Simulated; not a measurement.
# Mo10B4Si2, PBE: a self-consistent calculation at fixed positions

Program: an electronic-structure code (development build), plane waves with its own PAW datasets. The cell is strained, with displaced atoms. It was generated, and needn't be a real material.

## Input

Lengths are in Å, energies in eV and positions fractional. Keys for the starting density, mixing and convergence are left out.

```yaml
crystal:
  lattice:
    - [-0.096085, 5.997215, -0.168967]
    - [5.753598, -0.096085, -0.001837]
    - [2.830445, 3.105883, -5.528704]
  atoms:
    - { symbol: Mo, position: [0.801418, 0.308142, 0.712555] }
    - { symbol: Mo, position: [0.335322, 0.479246, 0.720567] }
    - { symbol: Mo, position: [0.457969, 0.96162, 0.727045] }
    - { symbol: Mo, position: [0.9659, 0.798997, 0.725147] }
    - { symbol: Mo, position: [0.706388, 0.520696, 0.260213] }
    - { symbol: Mo, position: [0.213192, 0.695758, 0.265104] }
    - { symbol: Mo, position: [0.007101, 0.186535, 0.302474] }
    - { symbol: Mo, position: [0.530679, 0.99334, 0.274423] }
    - { symbol: Mo, position: [0.996842, 0.000876, 0.012211] }
    - { symbol: Mo, position: [0.507814, 0.492068, 0.994632] }
    - { symbol: B, position: [0.867803, 0.37723, 0.021793] }
    - { symbol: B, position: [0.379765, 0.118274, 0.008263] }
    - { symbol: B, position: [0.108044, 0.637348, 0.011079] }
    - { symbol: B, position: [0.623036, 0.887881, 0.983948] }
    - { symbol: Si, position: [0.241805, 0.271844, 0.498739] }
    - { symbol: Si, position: [0.766301, 0.745364, 0.497471] }
kpoints:
  mp_grid: { grid: [4, 4, 4], shift: [0.0, 0.5, 0.5] }
magnetization:
  spin_polarized: false
scf:
  occupations: { method: fermi_dirac }
  lower_state_search: "off"
hamiltonian:
  pseudopotentials: { kind: paw }
  xc: pbe
basis:
  ecutwfc: 420
```

## Result

- Free energy: -51458.4566 eV per cell, -3216.1535 eV per atom (its zero depends on the PAW datasets)
- Energy extrapolated to zero smearing: -51458.3091 eV per cell
- Valence electrons: 160
- k-points at the start of the run: 32
- Spin: not polarised

Electrons near each atom are the smooth valence density's integral over a sphere (radii in Å: Mo 1.40, B 1.15, Si 1.40). The spheres may overlap, only waves up to 11 Å⁻¹ are summed, and the values aren't ionic charges.

| Atom | Electrons |
|---|---|
| Mo 1 | 13.19 |
| Mo 2 | 13.10 |
| Mo 3 | 13.09 |
| Mo 4 | 13.11 |
| Mo 5 | 13.37 |
| Mo 6 | 13.34 |
| Mo 7 | 13.10 |
| Mo 8 | 13.13 |
| Mo 9 | 13.38 |
| Mo 10 | 13.44 |
| B 11 | 3.38 |
| B 12 | 3.38 |
| B 13 | 3.43 |
| B 14 | 3.43 |
| Si 15 | 4.30 |
| Si 16 | 4.58 |

Long-wave Fourier components of the smooth valence density, as its integral over the cell times exp(-iG·r), in electrons:

| h k l | d, Å | Re | Im |
|---|---|---|---|
| 0 0 1 | 5.437 | 11.3 | -0.89 |
| 1 0 1 | 5.375 | -1.22 | -2.48 |
| 1 0 0 | 5.124 | -1.88 | 3.07 |
| 0 1 1 | 5.088 | 0.37 | 0.42 |
| 0 1 0 | 5.080 | -0.29 | 3.11 |
| 1 -1 0 | 4.217 | -0.48 | 0.70 |
| 1 1 1 | 4.082 | -1.76 | 1.66 |
| 1 -1 1 | 3.396 | 16.6 | -1.08 |
| 1 1 2 | 3.329 | 12.0 | 0.35 |
| 1 -1 -1 | 3.272 | 9.50 | -5.94 |
| 1 1 0 | 3.203 | 16.9 | -3.27 |
| 1 0 2 | 3.182 | 4.29 | -0.05 |
| 0 1 2 | 3.069 | 2.15 | -1.96 |
| 0 1 -1 | 3.064 | -0.99 | 3.00 |

This state isn't known to be the ground state.
